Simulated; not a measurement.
# Zr2H2As2, a composed functional: a self-consistent calculation at fixed positions

Program: an electronic-structure code (development build), plane waves with its own PAW datasets. The cell is a known structure type with other elements put in, then strained and with its atoms displaced. It was generated, and needn't be a real material.

## Input

Lengths are in Å, energies in eV and positions fractional. Keys for the starting density, mixing and convergence are left out.

```yaml
crystal:
  lattice:
    - [-0.039201, 3.52493, -0.051501]
    - [3.562982, -0.039201, -0.021729]
    - [1.804291, 1.843361, -7.070165]
  atoms:
    - { symbol: Zr, position: [0.332363, 0.319665, 0.374455] }
    - { symbol: Zr, position: [0.681088, 0.67815, 0.648217] }
    - { symbol: H, position: [0.494454, 0.997562, 0.994745] }
    - { symbol: H, position: [0.00098, 0.507594, 0.001574] }
    - { symbol: As, position: [0.11766, 0.136833, 0.736927] }
    - { symbol: As, position: [0.859614, 0.867627, 0.266763] }
kpoints:
  mp_grid: { grid: [5, 5, 3], shift: [0.0, 0.0, 0.5] }
magnetization:
  spin_polarized: false
scf:
  occupations: { method: fermi_dirac, width: 0.0273 }
  lower_state_search: "off"
hamiltonian:
  pseudopotentials: { kind: paw }
  xc: { exchange: { b88: 0.6, pbe: 0.4 }, correlation: lda }
total_charge: -2
basis:
  ecutwfc: 420
```

## Result

- Free energy: -18278.1174 eV per cell, -3046.3529 eV per atom (its zero depends on the PAW datasets)
- Energy extrapolated to zero smearing: -18278.1133 eV per cell
- Valence electrons: 58
- k-points at the start of the run: 38
- Spin: not polarised

Electrons near each atom are the smooth valence density's integral over a sphere (radii in Å: Zr 1.40, H 0.66, As 1.40). The spheres may overlap, only waves up to 11 Å⁻¹ are summed, and the values aren't ionic charges.

| Atom | Electrons |
|---|---|
| Zr 1 | 10.70 |
| Zr 2 | 10.68 |
| H 3 | 0.62 |
| H 4 | 0.63 |
| As 5 | 14.84 |
| As 6 | 14.73 |

Long-wave Fourier components of the smooth valence density, as its integral over the cell times exp(-iG·r), in electrons:

| h k l | d, Å | Re | Im |
|---|---|---|---|
| 0 0 1 | 7.031 | -14.2 | 1.02 |
| 0 0 2 | 3.515 | -22.1 | 0.82 |
| 0 1 1 | 3.463 | 9.53 | 0.07 |
| 0 1 0 | 3.443 | 8.68 | -0.20 |
| 1 0 1 | 3.441 | 9.35 | 1.40 |
| 1 0 0 | 3.394 | 8.80 | 1.31 |
| 1 0 2 | 2.857 | -5.43 | -2.86 |
| 0 1 2 | 2.853 | -4.85 | -0.78 |
| 0 1 -1 | 2.819 | -5.06 | 0.90 |
| 1 0 -1 | 2.778 | -4.50 | -0.98 |
| 1 -1 0 | 2.533 | 26.1 | 1.01 |
| 1 1 1 | 2.477 | 25.4 | -0.20 |
| 1 -1 1 | 2.393 | -9.45 | 0.50 |
| 1 -1 -1 | 2.374 | -7.81 | -0.27 |

This state isn't known to be the ground state.
